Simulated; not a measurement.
# Bi2Mg2Ba, a composed functional: a self-consistent calculation at fixed positions

Program: an electronic-structure code (development build), plane waves with its own PAW datasets. The cell is strained, with displaced atoms. It was generated, and needn't be a real material.

## Input

Lengths are in Å, energies in eV and positions fractional. Keys for the starting density, mixing and convergence are left out.

```yaml
crystal:
  lattice:
    - [2.422753, 4.290007, 0.017244]
    - [-2.399709, 4.276702, -0.002242]
    - [0.032959, 0.01465, 8.660774]
  atoms:
    - { symbol: Bi, position: [0.276678, 0.327689, 0.247762] }
    - { symbol: Bi, position: [0.651065, 0.690628, 0.77444] }
    - { symbol: Mg, position: [0.292886, 0.417762, 0.689867] }
    - { symbol: Mg, position: [0.678275, 0.622628, 0.37124] }
    - { symbol: Ba, position: [0.007613, 0.992791, 0.012606] }
kpoints:
  mp_grid: { grid: [3, 3, 1], shift: [0, 0, 0] }
magnetization:
  spin_polarized: false
scf:
  occupations: { method: fermi_dirac }
hamiltonian:
  pseudopotentials: { kind: paw }
  xc: { preset: r2scan0, exx: 0.143 }
basis:
  ecutwfc: 500
```

## Result

The hybrid ran on the mesh above. Its free energy and density were then corrected to a 4×4×2 mesh, by adding the change that an r2SCAN run showed between the two meshes.

- Free energy: -34639.5785 eV per cell, -6927.9157 eV per atom (its zero depends on the PAW datasets)
- Valence electrons: 60
- k-points at the start of the run: 5
- Spin: not polarised

Electrons near each atom are the smooth valence density's integral over a sphere (radii in Å: Bi 1.40, Mg 1.40, Ba 1.40). The spheres may overlap, only waves up to 11 Å⁻¹ are summed, and the values aren't ionic charges.

| Atom | Electrons |
|---|---|
| Bi 1 | 13.04 |
| Bi 2 | 13.06 |
| Mg 3 | 8.77 |
| Mg 4 | 8.72 |
| Ba 5 | 7.37 |

Long-wave Fourier components of the smooth valence density, as the integral over the cell of the density times exp(-iG·r), in electrons:

| h k l | d, Å | Re | Im |
|---|---|---|---|
| 0 0 1 | 8.661 | 0.85 | 1.04 |
| 0 0 2 | 4.330 | -22.1 | 4.65 |
| 1 1 0 | 4.283 | -13.4 | -2.35 |
| 1 0 0 | 4.212 | -8.16 | -2.64 |
| 0 1 0 | 4.192 | -16.1 | 2.37 |
| 1 1 1 | 3.845 | 8.45 | 3.26 |
| 1 1 -1 | 3.834 | 4.18 | -1.07 |
| 1 0 1 | 3.801 | 1.08 | -5.12 |
| 0 1 -1 | 3.781 | 20.8 | 0.74 |
| 1 0 -1 | 3.775 | 12.7 | 2.73 |
| 0 1 1 | 3.766 | 0.04 | -2.31 |
| 1 1 2 | 3.050 | 29.0 | -5.86 |
| 1 1 -2 | 3.040 | 1.80 | -0.41 |
| 1 0 2 | 3.032 | -2.47 | 2.48 |

This state isn't known to be the ground state.
